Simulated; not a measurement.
# F11K2Ag2Cs4, PBE: a self-consistent calculation at fixed positions

Program: an electronic-structure code (development build), plane waves with its own PAW datasets. The cell is a crystal's, with a point defect. It was generated, and needn't be a real material.

## Input

Lengths are in Å, energies in eV and positions fractional. Keys for the starting density, mixing and convergence are left out.

```yaml
crystal:
  lattice:
    - [-4.561994, 0.019814, 4.567609]
    - [4.57045, -0.02415, 4.576065]
    - [-0.043964, 9.229338, -0.004336]
  atoms:
    - { symbol: F, position: [0.259165, 0.729509, 0.494106] }
    - { symbol: F, position: [0.76758, 0.241673, 0.999918] }
    - { symbol: F, position: [0.004264, 0.995942, 0.237223] }
    - { symbol: F, position: [0.507914, 0.500161, 0.727268] }
    - { symbol: F, position: [0.217808, 0.761161, 0.997301] }
    - { symbol: F, position: [0.718677, 0.264526, 0.500369] }
    - { symbol: F, position: [0.510915, 0.497124, 0.2709] }
    - { symbol: F, position: [0.241289, 0.211927, 0.004247] }
    - { symbol: F, position: [0.741104, 0.722404, 0.506881] }
    - { symbol: F, position: [0.266079, 0.28149, 0.49906] }
    - { symbol: F, position: [0.757927, 0.767567, 0.00127] }
    - { symbol: K, position: [0.003823, 0.004929, 0.501955] }
    - { symbol: K, position: [0.490539, 0.488123, 0.000207] }
    - { symbol: Ag, position: [0.989611, 0.0078, 5.3e-05] }
    - { symbol: Ag, position: [0.498681, 0.502177, 0.510619] }
    - { symbol: Cs, position: [0.011842, 0.477757, 0.2373] }
    - { symbol: Cs, position: [0.51107, 0.992686, 0.757645] }
    - { symbol: Cs, position: [0.995252, 0.500207, 0.750694] }
    - { symbol: Cs, position: [0.502166, 0.004224, 0.250058] }
kpoints:
  mp_grid: { grid: [3, 3, 2], shift: [0.5, 0.5, 0.5] }
magnetization:
  spin_polarized: false
scf:
  occupations: { method: fermi_dirac, width: 0.0838 }
  lower_state_search: "off"
hamiltonian:
  pseudopotentials: { kind: paw }
  xc: pbe
total_charge: -2
basis:
  ecutwfc: 420
```

## Result

- Free energy: -49830.9068 eV per cell, -2622.6793 eV per atom (its zero depends on the PAW datasets)
- Energy extrapolated to zero smearing: -49830.7990 eV per cell
- Valence electrons: 171
- k-points at the start of the run: 9
- Spin: not polarised

Electrons near each atom are the smooth valence density's integral over a sphere (radii in Å: F 0.96, K 1.40, Ag 1.40, Cs 1.40). The spheres may overlap, only waves up to 11 Å⁻¹ are summed, and the values aren't ionic charges.

| Atom | Electrons |
|---|---|
| F 1 | 6.70 |
| F 2 | 6.72 |
| F 3 | 6.71 |
| F 4 | 6.73 |
| F 5 | 6.69 |
| F 6 | 6.71 |
| F 7 | 6.69 |
| F 8 | 6.72 |
| F 9 | 6.70 |
| F 10 | 6.71 |
| F 11 | 6.70 |
| K 12 | 7.98 |
| K 13 | 8.00 |
| Ag 14 | 18.25 |
| Ag 15 | 18.38 |
| Cs 16 | 6.72 |
| Cs 17 | 6.71 |
| Cs 18 | 6.72 |
| Cs 19 | 6.72 |

Long-wave Fourier components of the smooth valence density, as its integral over the cell times exp(-iG·r), in electrons:

| h k l | d, Å | Re | Im |
|---|---|---|---|
| 0 0 1 | 9.229 | -0.22 | -5.92 |
| 0 1 0 | 6.467 | -7.59 | -1.97 |
| 1 0 0 | 6.455 | -6.77 | 1.24 |
| 0 1 -1 | 5.315 | 29.1 | 6.60 |
| 1 0 1 | 5.305 | 24.7 | -6.59 |
| 0 1 1 | 5.278 | 25.9 | -8.99 |
| 1 0 -1 | 5.275 | 28.0 | 8.59 |
| 0 0 2 | 4.614 | 56.2 | -3.86 |
| 1 1 0 | 4.572 | 43.3 | 1.10 |
| 1 -1 0 | 4.566 | 43.2 | 0.13 |
| 1 -1 1 | 4.108 | -1.82 | -4.42 |
| 1 1 -1 | 4.098 | -1.78 | 5.07 |
| 1 1 1 | 4.095 | -1.92 | -5.67 |
| 1 -1 -1 | 4.077 | -1.87 | 5.88 |

This state isn't known to be the ground state.
